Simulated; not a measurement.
# Sm2Al2, r2SCAN: a self-consistent calculation at fixed positions

Program: an electronic-structure code (development build), plane waves with its own PAW datasets. The cell is a known structure type with other elements put in, at an estimated volume. It was generated, and needn't be a real material.

## Input

Lengths are in Å, energies in eV and positions fractional. Keys for the starting density, mixing and convergence are left out.

```yaml
crystal:
  lattice:
    - [2.88712061, 2.88712061, 5.77424122]
    - [5.77424122, 2.88712061, 2.88712061]
    - [2.88712061, 5.77424122, 2.88712061]
  atoms:
    - { symbol: Sm, position: [0.0, 0.0, 0.0], spin: 5.0 }
    - { symbol: Sm, position: [0.5, 0.5, 0.5], spin: 5.0 }
    - { symbol: Al, position: [0.25, 0.25, 0.25] }
    - { symbol: Al, position: [0.75, 0.75, 0.75] }
kpoints:
  mp_grid: { grid: [5, 5, 5], shift: [0.5, 0.5, 0.5] }
magnetization:
  spin_polarized: true
scf:
  occupations: { method: fermi_dirac, width: 0.1173 }
hamiltonian:
  pseudopotentials: { kind: paw }
  xc: r2scan
basis:
  ecutwfc: 500
```

## Result

- Free energy: -17595.4614 eV per cell, -4398.8653 eV per atom (its zero depends on the PAW datasets)
- Energy extrapolated to zero smearing: -17595.2903 eV per cell
- Valence electrons: 38
- k-points at the start of the run: 63 (the crystal's symmetry wasn't imposed)
- Spin: collinear
- Total spin moment of the cell: about 13.8 μB

Electrons near each atom are the smooth valence density's integral over a sphere (radii in Å: Sm 1.40, Al 1.40). The spheres may overlap, only waves up to 11 Å⁻¹ are summed, and the values aren't ionic charges. The spin moments are the program's own, from other spheres that don't overlap.

| Atom | Electrons | Spin moment, μB |
|---|---|---|
| Sm 1 | 13.89 | 5.68 |
| Sm 2 | 13.89 | 5.68 |
| Al 3 | 2.16 | 0.31 |
| Al 4 | 2.16 | 0.31 |

Long-wave Fourier components of the smooth valence density, as its integral over the cell times exp(-iG·r), in electrons:

| h k l | d, Å | Re | Im |
|---|---|---|---|
| 1 1 0 | 3.334 | 17.6 | 0.00 |
| 2 2 2 | 3.334 | 17.6 | 0.00 |
| 0 1 1 | 3.334 | 17.6 | 0.00 |
| 1 0 1 | 3.334 | 17.6 | 0.00 |
| 1 1 2 | 2.887 | 17.4 | 0.00 |
| 1 2 1 | 2.887 | 17.4 | 0.00 |
| 2 1 1 | 2.887 | 17.4 | 0.00 |
| 2 3 3 | 2.042 | 10.5 | 0.00 |
| 0 1 -1 | 2.042 | 10.5 | 0.00 |
| 3 2 3 | 2.042 | 10.5 | 0.00 |
| 1 0 -1 | 2.042 | 10.5 | 0.00 |
| 3 3 2 | 2.042 | 10.5 | 0.00 |
| 1 -1 0 | 2.042 | 10.5 | 0.00 |
| 2 3 1 | 1.741 | 8.12 | 0.00 |

This state isn't known to be the ground state. An open f shell has many self-consistent states, and a run often ends in a higher one.
